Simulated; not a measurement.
# PdCs2Au6, PBE: a self-consistent calculation at fixed positions

Program: an electronic-structure code (development build), plane waves with its own PAW datasets. The cell is a known structure type with other elements put in, at an estimated volume. It was generated, and needn't be a real material.

## Input

Lengths are in Å, energies in eV and positions fractional. Keys for the starting density, mixing and convergence are left out.

```yaml
crystal:
  lattice:
    - [0.0, 4.741732, 4.741732]
    - [4.741732, 0.0, 4.741732]
    - [4.741732, 4.741732, 0.0]
  atoms:
    - { symbol: Pd, position: [0.0, 0.0, 0.0] }
    - { symbol: Cs, position: [0.25, 0.25, 0.25] }
    - { symbol: Cs, position: [0.75, 0.75, 0.75] }
    - { symbol: Au, position: [0.76201, 0.23799, 0.23799] }
    - { symbol: Au, position: [0.23799, 0.76201, 0.23799] }
    - { symbol: Au, position: [0.23799, 0.76201, 0.76201] }
    - { symbol: Au, position: [0.76201, 0.23799, 0.76201] }
    - { symbol: Au, position: [0.23799, 0.23799, 0.76201] }
    - { symbol: Au, position: [0.76201, 0.76201, 0.23799] }
kpoints:
  mp_grid: { grid: [4, 4, 4], shift: [0.0, 0.0, 0.0] }
magnetization:
  spin_polarized: false
scf:
  occupations: { method: cold, width: 0.0705 }
  lower_state_search: "off"
hamiltonian:
  pseudopotentials: { kind: paw }
  xc: pbe
basis:
  ecutwfc: 420
```

## Result

- Free energy: -97202.0926 eV per cell, -10800.2325 eV per atom (its zero depends on the PAW datasets)
- Energy extrapolated to zero smearing: -97202.0948 eV per cell
- Valence electrons: 150
- k-points at the start of the run: 8
- Spin: not polarised

Electrons near each atom are the smooth valence density's integral over a sphere (radii in Å: Pd 1.40, Cs 1.40, Au 1.40). The spheres may overlap, only waves up to 11 Å⁻¹ are summed, and the values aren't ionic charges.

| Atom | Electrons |
|---|---|
| Pd 1 | 18.94 |
| Cs 2 | 6.76 |
| Cs 3 | 6.76 |
| Au 4 | 17.98 |
| Au 5 | 17.98 |
| Au 6 | 17.98 |
| Au 7 | 17.98 |
| Au 8 | 17.98 |
| Au 9 | 17.98 |

Long-wave Fourier components of the smooth valence density, as its integral over the cell times exp(-iG·r), in electrons:

| h k l | d, Å | Re | Im |
|---|---|---|---|
| 0 0 1 | 5.475 | 23.0 | 0.00 |
| 0 1 0 | 5.475 | 23.0 | 0.00 |
| 1 0 0 | 5.475 | 23.0 | 0.00 |
| 1 1 1 | 5.475 | 23.0 | 0.00 |
| 0 1 1 | 4.742 | 35.0 | 0.00 |
| 1 0 1 | 4.742 | 35.0 | 0.00 |
| 1 1 0 | 4.742 | 35.0 | 0.00 |
| 0 1 -1 | 3.353 | -5.30 | 0.00 |
| 1 0 -1 | 3.353 | -5.30 | 0.00 |
| 1 1 2 | 3.353 | -5.30 | 0.00 |
| 1 2 1 | 3.353 | -5.30 | 0.00 |
| 1 -1 0 | 3.353 | -5.30 | 0.00 |
| 2 1 1 | 3.353 | -5.30 | 0.00 |
| 0 1 2 | 2.859 | 9.45 | 0.00 |

This state isn't known to be the ground state.
